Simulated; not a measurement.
# O8Tb2Bi4I2, PBE: a self-consistent calculation at fixed positions

Program: an electronic-structure code (development build), plane waves with its own PAW datasets. The cell is disordered. It was generated, and needn't be a real material.

## Input

Lengths are in Å, energies in eV and positions fractional. Keys for the starting density, mixing and convergence are left out.

```yaml
crystal:
  lattice:
    - [6.83755, 1.556528, -0.398242]
    - [-0.829521, 5.735993, -0.507132]
    - [0.541866, 0.423338, 7.444264]
  atoms:
    - { symbol: O, position: [0.98344, 0.147357, 0.325407] }
    - { symbol: O, position: [0.357958, 0.158188, 0.274448] }
    - { symbol: O, position: [0.240308, 0.628617, 0.656119] }
    - { symbol: O, position: [0.731572, 0.730113, 0.946788] }
    - { symbol: O, position: [0.41095, 0.402096, 0.11654] }
    - { symbol: O, position: [0.864213, 0.992875, 0.522939] }
    - { symbol: O, position: [0.974103, 0.983862, 0.979665] }
    - { symbol: O, position: [0.401549, 0.385178, 0.463813] }
    - { symbol: Tb, position: [0.636239, 0.182105, 0.837902] }
    - { symbol: Tb, position: [0.12667, 0.68479, 0.305444] }
    - { symbol: Bi, position: [0.714883, 0.443314, 0.278518] }
    - { symbol: Bi, position: [0.907515, 0.560105, 0.680127] }
    - { symbol: Bi, position: [0.680488, 0.946728, 0.234037] }
    - { symbol: Bi, position: [0.378636, 0.753162, 0.937926] }
    - { symbol: I, position: [0.534463, 0.761943, 0.56488] }
    - { symbol: I, position: [0.178277, 0.160202, 0.766325] }
kpoints:
  mp_grid: { grid: [3, 3, 3], shift: [0.5, 0.0, 0.0] }
magnetization:
  spin_polarized: false
scf:
  occupations: { method: fermi_dirac }
  lower_state_search: "off"
hamiltonian:
  pseudopotentials: { kind: paw }
  xc: pbe
basis:
  ecutwfc: 420
```

## Result

- Free energy: -89010.7690 eV per cell, -5563.1731 eV per atom (its zero depends on the PAW datasets)
- Energy extrapolated to zero smearing: -89009.8098 eV per cell
- Valence electrons: 180
- k-points at the start of the run: 14
- Spin: not polarised

Electrons near each atom are the smooth valence density's integral over a sphere (radii in Å: O 0.95, Tb 1.40, Bi 1.40, I 1.40). The spheres may overlap, only waves up to 11 Å⁻¹ are summed, and the values aren't ionic charges.

| Atom | Electrons |
|---|---|
| O 1 | 5.36 |
| O 2 | 5.30 |
| O 3 | 5.49 |
| O 4 | 5.48 |
| O 5 | 5.42 |
| O 6 | 5.38 |
| O 7 | 5.37 |
| O 8 | 5.34 |
| Tb 9 | 16.76 |
| Tb 10 | 16.69 |
| Bi 11 | 12.79 |
| Bi 12 | 12.73 |
| Bi 13 | 12.80 |
| Bi 14 | 12.75 |
| I 15 | 15.20 |
| I 16 | 15.03 |

Long-wave Fourier components of the smooth valence density, as its integral over the cell times exp(-iG·r), in electrons:

| h k l | d, Å | Re | Im |
|---|---|---|---|
| 0 0 1 | 7.466 | -6.38 | 3.00 |
| 1 0 0 | 6.995 | -12.5 | 7.84 |
| 0 1 0 | 5.791 | 2.43 | 13.0 |
| 1 0 1 | 5.184 | -2.44 | -0.21 |
| 1 0 -1 | 5.029 | -13.4 | 2.40 |
| 0 1 -1 | 4.676 | 6.70 | -13.9 |
| 1 1 0 | 4.662 | 4.38 | 6.47 |
| 0 1 1 | 4.482 | 18.4 | -3.41 |
| 1 -1 0 | 4.284 | -3.58 | 6.98 |
| 1 1 -1 | 3.981 | -10.5 | 12.7 |
| 1 1 1 | 3.928 | 24.9 | -7.23 |
| 1 -1 1 | 3.800 | -4.95 | -5.74 |
| 0 0 2 | 3.733 | -28.3 | 16.3 |
| 1 -1 -1 | 3.637 | 3.65 | -4.11 |

This state isn't known to be the ground state.
